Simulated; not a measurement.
# KCd4Sb3, a composed functional: a self-consistent calculation at fixed positions

Program: an electronic-structure code (development build), plane waves with its own PAW datasets. The cell is a known structure type with other elements put in, at an estimated volume. It was generated, and needn't be a real material.

## Input

Lengths are in Å, energies in eV and positions fractional. Keys for the starting density, mixing and convergence are left out.

```yaml
crystal:
  lattice:
    - [4.552408, 0.0, 0.0]
    - [-2.276204, 3.942506, 0.0]
    - [-2.276204, 1.314169, 12.332797]
  atoms:
    - { symbol: K, position: [0.5, 0.5, 0.5] }
    - { symbol: Cd, position: [0.09027, 0.90973, 0.27081] }
    - { symbol: Cd, position: [0.90973, 0.09027, 0.72919] }
    - { symbol: Cd, position: [0.30177, 0.69823, 0.90531] }
    - { symbol: Cd, position: [0.69823, 0.30177, 0.09469] }
    - { symbol: Sb, position: [0.22904, 0.77096, 0.68712] }
    - { symbol: Sb, position: [0.77096, 0.22904, 0.31288] }
    - { symbol: Sb, position: [0.0, 0.0, 0.0] }
kpoints:
  mp_grid: { grid: [5, 5, 2], shift: [0.0, 0.0, 0.0] }
magnetization:
  spin_polarized: false
scf:
  occupations: { method: fermi_dirac }
  lower_state_search: "off"
hamiltonian:
  pseudopotentials: { kind: paw }
  xc: { exchange: { slater: 0.78, rpbe: 0.22 }, correlation: lda }
basis:
  ecutwfc: 420
```

## Result

- Free energy: -53308.0930 eV per cell, -6663.5116 eV per atom (its zero depends on the PAW datasets)
- Energy extrapolated to zero smearing: -53308.0702 eV per cell
- Valence electrons: 134
- k-points at the start of the run: 18
- Spin: not polarised

Electrons near each atom are the smooth valence density's integral over a sphere (radii in Å: K 1.40, Cd 1.40, Sb 1.40). The spheres may overlap, only waves up to 11 Å⁻¹ are summed, and the values aren't ionic charges.

| Atom | Electrons |
|---|---|
| K 1 | 7.85 |
| Cd 2 | 18.88 |
| Cd 3 | 18.88 |
| Cd 4 | 18.81 |
| Cd 5 | 18.81 |
| Sb 6 | 13.36 |
| Sb 7 | 13.36 |
| Sb 8 | 13.26 |

Long-wave Fourier components of the smooth valence density, as its integral over the cell times exp(-iG·r), in electrons:

| h k l | d, Å | Re | Im |
|---|---|---|---|
| 0 0 1 | 12.333 | 21.9 | 0.00 |
| 0 0 2 | 6.166 | -19.2 | 0.00 |
| 0 0 3 | 4.111 | 30.8 | 0.00 |
| 1 -1 -1 | 3.920 | 23.8 | 0.00 |
| 0 1 0 | 3.920 | 23.8 | 0.00 |
| 1 0 0 | 3.920 | 23.8 | 0.00 |
| 1 0 -1 | 3.856 | -15.5 | 0.00 |
| 1 -1 0 | 3.856 | -15.5 | 0.00 |
| 0 1 1 | 3.856 | -15.5 | 0.00 |
| 1 0 1 | 3.627 | 22.6 | 0.00 |
| 1 -1 -2 | 3.627 | 22.6 | 0.00 |
| 0 1 -1 | 3.627 | 22.6 | 0.00 |
| 1 0 -2 | 3.479 | -40.8 | 0.00 |
| 1 -1 1 | 3.479 | -40.8 | 0.00 |

This state isn't known to be the ground state.
